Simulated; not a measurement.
# ZnPtC6N6, r2SCAN: a self-consistent calculation at fixed positions

Program: an electronic-structure code (development build), plane waves with its own PAW datasets. The cell matches entry 4100930 of the Crystallography Open Database, at 1.000 times its volume per atom.

## Input

Lengths are in Å, energies in eV and positions fractional. Keys for the starting density, mixing and convergence are left out.

```yaml
crystal:
  lattice:
    - [0.0, 5.261, 5.261]
    - [5.261, 0.0, 5.261]
    - [5.261, 5.261, 0.0]
  atoms:
    - { symbol: Zn, position: [0.5, 0.5, 0.5] }
    - { symbol: Pt, position: [0.0, 0.0, 0.0] }
    - { symbol: C, position: [0.1929, 0.1929, 0.8071] }
    - { symbol: C, position: [0.8071, 0.8071, 0.1929] }
    - { symbol: C, position: [0.8071, 0.1929, 0.1929] }
    - { symbol: C, position: [0.1929, 0.8071, 0.8071] }
    - { symbol: C, position: [0.1929, 0.8071, 0.1929] }
    - { symbol: C, position: [0.8071, 0.1929, 0.8071] }
    - { symbol: "N", position: [0.2957, 0.2957, 0.7043] }
    - { symbol: "N", position: [0.7043, 0.7043, 0.2957] }
    - { symbol: "N", position: [0.7043, 0.2957, 0.2957] }
    - { symbol: "N", position: [0.2957, 0.7043, 0.7043] }
    - { symbol: "N", position: [0.2957, 0.7043, 0.2957] }
    - { symbol: "N", position: [0.7043, 0.2957, 0.7043] }
kpoints:
  mp_grid: { grid: [3, 3, 3], shift: [0.0, 0.0, 0.0] }
magnetization:
  spin_polarized: false
scf:
  occupations: { method: fermi_dirac }
  lower_state_search: "off"
hamiltonian:
  pseudopotentials: { kind: paw }
  xc: r2scan
basis:
  ecutwfc: 500
```

## Result

- Free energy: -19675.1937 eV per cell, -1405.3710 eV per atom (its zero depends on the PAW datasets)
- Energy extrapolated to zero smearing: -19675.1937 eV per cell
- Valence electrons: 84
- k-points at the start of the run: 4
- Spin: not polarised

Electrons near each atom are the smooth valence density's integral over a sphere (radii in Å: Zn 1.40, Pt 1.40, C 1.06, N 1.02). The spheres may overlap, only waves up to 11 Å⁻¹ are summed, and the values aren't ionic charges.

| Atom | Electrons |
|---|---|
| Zn 1 | 11.34 |
| Pt 2 | 17.71 |
| C 3 | 4.99 |
| C 4 | 4.99 |
| C 5 | 4.99 |
| C 6 | 4.99 |
| C 7 | 4.99 |
| C 8 | 4.99 |
| N 9 | 5.54 |
| N 10 | 5.54 |
| N 11 | 5.54 |
| N 12 | 5.54 |
| N 13 | 5.54 |
| N 14 | 5.54 |

Long-wave Fourier components of the smooth valence density, as its integral over the cell times exp(-iG·r), in electrons:

| h k l | d, Å | Re | Im |
|---|---|---|---|
| 0 0 1 | 6.075 | 4.27 | 0.00 |
| 0 1 0 | 6.075 | 4.27 | 0.00 |
| 1 0 0 | 6.075 | 4.27 | 0.00 |
| 1 1 1 | 6.075 | 4.27 | 0.00 |
| 0 1 1 | 5.261 | 43.6 | 0.00 |
| 1 0 1 | 5.261 | 43.6 | 0.00 |
| 1 1 0 | 5.261 | 43.6 | 0.00 |
| 0 1 -1 | 3.720 | 13.8 | 0.00 |
| 1 0 -1 | 3.720 | 13.8 | 0.00 |
| 1 1 2 | 3.720 | 13.8 | 0.00 |
| 1 -1 0 | 3.720 | 13.8 | 0.00 |
| 1 2 1 | 3.720 | 13.8 | 0.00 |
| 2 1 1 | 3.720 | 13.8 | 0.00 |
| 0 1 2 | 3.172 | 3.18 | 0.00 |

This state isn't known to be the ground state.
